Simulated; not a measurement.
# Ce4S8H4, r2SCAN: a self-consistent calculation at fixed positions

Program: an electronic-structure code (development build), plane waves with its own PAW datasets. The cell is disordered. It was generated, and needn't be a real material.

## Input

Lengths are in Å, energies in eV and positions fractional. Keys for the starting density, mixing and convergence are left out.

```yaml
crystal:
  lattice:
    - [7.170917, 0.434828, 0.240399]
    - [-0.031233, 6.603246, -0.469426]
    - [0.707034, 0.432474, 6.661225]
  atoms:
    - { symbol: Ce, position: [0.001417, 0.822812, 0.916243] }
    - { symbol: Ce, position: [0.650932, 0.02909, 0.61495] }
    - { symbol: Ce, position: [0.053138, 0.324301, 0.706228] }
    - { symbol: Ce, position: [0.330408, 0.591883, 0.24073] }
    - { symbol: S, position: [0.276625, 0.975999, 0.489333] }
    - { symbol: S, position: [0.438127, 0.382616, 0.838541] }
    - { symbol: S, position: [0.746559, 0.491556, 0.089589] }
    - { symbol: S, position: [0.372611, 0.133593, 0.172591] }
    - { symbol: H, position: [0.846415, 0.684905, 0.257941] }
    - { symbol: H, position: [0.695876, 0.825247, 0.183522] }
    - { symbol: H, position: [0.551735, 0.727307, 0.889449] }
    - { symbol: H, position: [0.59561, 0.143051, 0.981748] }
    - { symbol: S, position: [0.006518, 0.90854, 0.34922] }
    - { symbol: S, position: [0.379521, 0.69137, 0.673427] }
    - { symbol: S, position: [0.050691, 0.260103, 0.257926] }
    - { symbol: S, position: [0.761627, 0.14067, 0.178465] }
kpoints:
  mp_grid: { grid: [3, 3, 3], shift: [0.0, 0.0, 0.5] }
magnetization:
  spin_polarized: false
scf:
  occupations: { method: fermi_dirac, width: 0.0325 }
  lower_state_search: standard
hamiltonian:
  pseudopotentials: { kind: paw }
  xc: r2scan
basis:
  ecutwfc: 500
```

## Result

- Free energy: -33670.0263 eV per cell, -2104.3766 eV per atom (its zero depends on the PAW datasets)
- Energy extrapolated to zero smearing: -33669.9669 eV per cell
- Valence electrons: 100
- k-points at the start of the run: 14
- Spin: not polarised

Electrons near each atom are the smooth valence density's integral over a sphere (radii in Å: Ce 1.40, S 1.32, H 0.66). The spheres may overlap, only waves up to 11 Å⁻¹ are summed, and the values aren't ionic charges.

| Atom | Electrons |
|---|---|
| Ce 1 | 9.30 |
| Ce 2 | 9.24 |
| Ce 3 | 9.27 |
| Ce 4 | 9.21 |
| S 5 | 5.47 |
| S 6 | 5.28 |
| S 7 | 5.25 |
| S 8 | 5.25 |
| H 9 | 0.52 |
| H 10 | 0.55 |
| H 11 | 0.55 |
| H 12 | 0.58 |
| S 13 | 5.41 |
| S 14 | 5.32 |
| S 15 | 5.36 |
| S 16 | 5.30 |

Long-wave Fourier components of the smooth valence density, as its integral over the cell times exp(-iG·r), in electrons:

| h k l | d, Å | Re | Im |
|---|---|---|---|
| 1 0 0 | 7.104 | 4.45 | -7.30 |
| 0 0 1 | 6.644 | 2.07 | -2.80 |
| 0 1 0 | 6.610 | 6.74 | -2.77 |
| 1 0 1 | 5.240 | 0.84 | 5.55 |
| 1 1 0 | 4.977 | 7.07 | 7.16 |
| 0 1 -1 | 4.720 | -10.0 | 0.91 |
| 1 -1 0 | 4.712 | -0.35 | 8.73 |
| 0 1 1 | 4.653 | -10.1 | 1.34 |
| 1 0 -1 | 4.540 | 3.65 | 6.04 |
| 1 1 1 | 4.166 | 0.95 | -0.33 |
| 1 -1 1 | 4.049 | 3.11 | -13.1 |
| 1 1 -1 | 3.823 | 5.15 | 10.6 |
| 1 -1 -1 | 3.667 | 9.71 | -8.02 |
| 2 0 0 | 3.552 | 4.36 | 2.89 |

This state isn't known to be the ground state.
